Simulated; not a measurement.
# CeRu2Si2, PBE: a self-consistent calculation at fixed positions

Program: an electronic-structure code (development build), plane waves with its own PAW datasets. The cell is a known structure type with other elements put in, at an estimated volume. It was generated, and needn't be a real material.

## Input

Lengths are in Å, energies in eV and positions fractional. Keys for the starting density, mixing and convergence are left out.

```yaml
crystal:
  lattice:
    - [0.0, 4.033719, 0.0]
    - [4.033719, 0.0, 0.0]
    - [2.01686, 2.01686, -5.017038]
  atoms:
    - { symbol: Ce, position: [0.0, 0.0, 0.0] }
    - { symbol: Ru, position: [0.75, 0.25, 0.5] }
    - { symbol: Ru, position: [0.25, 0.75, 0.5] }
    - { symbol: Si, position: [0.3758, 0.3758, 0.2484] }
    - { symbol: Si, position: [0.6242, 0.6242, 0.7516] }
kpoints:
  mp_grid: { grid: [5, 5, 4], shift: [0.0, 0.0, 0.5] }
magnetization:
  spin_polarized: false
scf:
  occupations: { method: fermi_dirac, width: 0.0157 }
  lower_state_search: "off"
hamiltonian:
  pseudopotentials: { kind: paw }
  xc: pbe
basis:
  ecutwfc: 420
```

## Result

- Free energy: -19608.6496 eV per cell, -3921.7299 eV per atom (its zero depends on the PAW datasets)
- Energy extrapolated to zero smearing: -19608.6470 eV per cell
- Valence electrons: 52
- k-points at the start of the run: 30
- Spin: not polarised

Electrons near each atom are the smooth valence density's integral over a sphere (radii in Å: Ce 1.40, Ru 1.40, Si 1.40). The spheres may overlap, only waves up to 11 Å⁻¹ are summed, and the values aren't ionic charges.

| Atom | Electrons |
|---|---|
| Ce 1 | 9.37 |
| Ru 2 | 15.52 |
| Ru 3 | 15.52 |
| Si 4 | 4.04 |
| Si 5 | 4.04 |

Long-wave Fourier components of the smooth valence density, as its integral over the cell times exp(-iG·r), in electrons:

| h k l | d, Å | Re | Im |
|---|---|---|---|
| 0 0 1 | 5.017 | -18.2 | 0.00 |
| 0 1 0 | 3.743 | 3.74 | 0.00 |
| 0 1 1 | 3.743 | 3.74 | 0.00 |
| 1 0 0 | 3.743 | 3.74 | 0.00 |
| 1 0 1 | 3.743 | 3.74 | 0.00 |
| 1 1 1 | 2.852 | -12.5 | 0.00 |
| 1 -1 0 | 2.852 | -12.4 | 0.00 |
| 0 1 2 | 2.575 | 4.24 | 0.00 |
| 0 1 -1 | 2.575 | 4.24 | 0.00 |
| 1 0 2 | 2.575 | 4.24 | 0.00 |
| 1 0 -1 | 2.575 | 4.24 | 0.00 |
| 0 0 2 | 2.509 | 17.8 | 0.00 |
| 1 1 2 | 2.480 | 18.7 | 0.00 |
| 1 -1 1 | 2.480 | 18.7 | 0.00 |

This state isn't known to be the ground state.
